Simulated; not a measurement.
# Ir2Si2Nd, PBE: a self-consistent calculation at fixed positions

Program: an electronic-structure code (development build), plane waves with its own PAW datasets. The cell is a known structure type with other elements put in, then strained and with its atoms displaced. It was generated, and needn't be a real material.

## Input

Lengths are in Å, energies in eV and positions fractional. Keys for the starting density, mixing and convergence are left out.

```yaml
crystal:
  lattice:
    - [0.023406, 4.136347, 0.033302]
    - [4.12933, 0.023406, 0.01493]
    - [2.058714, 2.040497, -4.834649]
  atoms:
    - { symbol: Ir, position: [0.770969, 0.230724, 0.486325] }
    - { symbol: Ir, position: [0.248503, 0.764522, 0.507205] }
    - { symbol: Si, position: [0.399442, 0.406249, 0.231098] }
    - { symbol: Si, position: [0.597245, 0.599613, 0.750399] }
    - { symbol: Nd, position: [0.968031, 0.991093, 0.031345] }
kpoints:
  mp_grid: { grid: [5, 5, 4], shift: [0.5, 0.0, 0.0] }
magnetization:
  spin_polarized: false
scf:
  occupations: { method: fermi_dirac }
  lower_state_search: "off"
hamiltonian:
  pseudopotentials: { kind: paw }
  xc: pbe
basis:
  ecutwfc: 420
```

## Result

- Free energy: -32476.3675 eV per cell, -6495.2735 eV per atom (its zero depends on the PAW datasets)
- Energy extrapolated to zero smearing: -32476.0998 eV per cell
- Valence electrons: 56
- k-points at the start of the run: 51
- Spin: not polarised

Electrons near each atom are the smooth valence density's integral over a sphere (radii in Å: Ir 1.40, Si 1.40, Nd 1.40). The spheres may overlap, only waves up to 11 Å⁻¹ are summed, and the values aren't ionic charges.

| Atom | Electrons |
|---|---|
| Ir 1 | 16.25 |
| Ir 2 | 16.27 |
| Si 3 | 4.02 |
| Si 4 | 4.09 |
| Nd 5 | 11.62 |

Long-wave Fourier components of the smooth valence density, as the integral over the cell of the density times exp(-iG·r), in electrons:

| h k l | d, Å | Re | Im |
|---|---|---|---|
| 0 0 1 | 4.858 | -17.1 | -2.53 |
| 1 0 0 | 3.828 | 7.03 | 1.57 |
| 0 1 0 | 3.810 | 8.01 | 0.57 |
| 0 1 1 | 3.791 | 1.96 | -1.43 |
| 1 0 1 | 3.784 | 6.04 | -0.11 |
| 1 1 1 | 2.939 | -11.2 | 1.00 |
| 1 -1 0 | 2.906 | -10.8 | 2.44 |
| 1 0 -1 | 2.570 | 3.17 | 2.19 |
| 0 1 -1 | 2.557 | 4.97 | 1.25 |
| 0 1 2 | 2.540 | 9.54 | -1.39 |
| 1 1 0 | 2.533 | 21.7 | 0.51 |
| 1 0 2 | 2.530 | 4.78 | -0.83 |
| 1 -1 -1 | 2.501 | 20.3 | 0.12 |
| 1 1 2 | 2.496 | 20.5 | -0.79 |

This state isn't known to be the ground state. Spin polarisation was switched off, and a magnetic state may lie much lower.
